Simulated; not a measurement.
# Hg2C2H6, PBE: a self-consistent calculation at fixed positions

Program: an electronic-structure code (development build), plane waves with its own PAW datasets. The cell is a known structure type with other elements put in, then strained and with its atoms displaced. It was generated, and needn't be a real material.

## Input

Lengths are in Å, energies in eV and positions fractional. Keys for the starting density, mixing and convergence are left out.

```yaml
crystal:
  lattice:
    - [4.925693, 0.018869, 0.032992]
    - [-2.446505, 4.296141, 0.038742]
    - [-2.421887, 1.494414, 5.212539]
  atoms:
    - { symbol: Hg, position: [0.997698, 0.001772, 0.993653] }
    - { symbol: Hg, position: [0.509596, 0.502649, 0.50245] }
    - { symbol: C, position: [0.259613, 0.751344, 0.746669] }
    - { symbol: C, position: [0.756134, 0.253998, 0.253959] }
    - { symbol: H, position: [0.537366, 0.759092, 0.746748] }
    - { symbol: H, position: [0.255891, 0.027677, 0.752933] }
    - { symbol: H, position: [0.971592, 0.47145, 0.757359] }
    - { symbol: H, position: [0.482427, 0.25591, 0.257243] }
    - { symbol: H, position: [0.738459, 0.983028, 0.237687] }
    - { symbol: H, position: [0.01533, 0.512703, 0.248499] }
kpoints:
  mp_grid: { grid: [4, 5, 4], shift: [0.5, 0.0, 0.5] }
magnetization:
  spin_polarized: false
scf:
  occupations: { method: fermi_dirac }
  lower_state_search: "off"
hamiltonian:
  pseudopotentials: { kind: paw }
  xc: pbe
basis:
  ecutwfc: 420
```

## Result

- Free energy: -28214.8147 eV per cell, -2821.4815 eV per atom (its zero depends on the PAW datasets)
- Energy extrapolated to zero smearing: -28214.7697 eV per cell
- Valence electrons: 54
- k-points at the start of the run: 40
- Spin: not polarised

Electrons near each atom are the smooth valence density's integral over a sphere (radii in Å: Hg 1.40, C 1.06, H 0.66). The spheres may overlap, only waves up to 11 Å⁻¹ are summed, and the values aren't ionic charges.

| Atom | Electrons |
|---|---|
| Hg 1 | 18.55 |
| Hg 2 | 18.55 |
| C 3 | 3.48 |
| C 4 | 3.58 |
| H 5 | 0.64 |
| H 6 | 0.62 |
| H 7 | 0.60 |
| H 8 | 0.63 |
| H 9 | 0.64 |
| H 10 | 0.67 |

Long-wave Fourier components of the smooth valence density, as its integral over the cell times exp(-iG·r), in electrons:

| h k l | d, Å | Re | Im |
|---|---|---|---|
| 0 0 1 | 5.209 | -0.10 | 0.93 |
| 1 0 0 | 4.162 | -0.11 | 1.32 |
| 0 1 0 | 4.123 | -0.03 | -0.05 |
| 1 -1 -1 | 4.113 | 0.19 | 0.16 |
| 0 1 1 | 3.812 | 22.7 | 0.15 |
| 1 -1 0 | 3.739 | 22.4 | -0.07 |
| 1 0 -1 | 3.721 | 22.5 | -0.75 |
| 1 0 1 | 2.924 | 29.8 | -0.42 |
| 1 -1 -2 | 2.882 | 29.2 | -0.90 |
| 0 1 -1 | 2.856 | 29.2 | -0.74 |
| 0 0 2 | 2.604 | 15.2 | 0.56 |
| 0 1 2 | 2.561 | 0.26 | 1.26 |
| 1 -1 1 | 2.519 | -0.01 | 1.45 |
| 1 0 -2 | 2.497 | 0.13 | -0.52 |

This state isn't known to be the ground state.
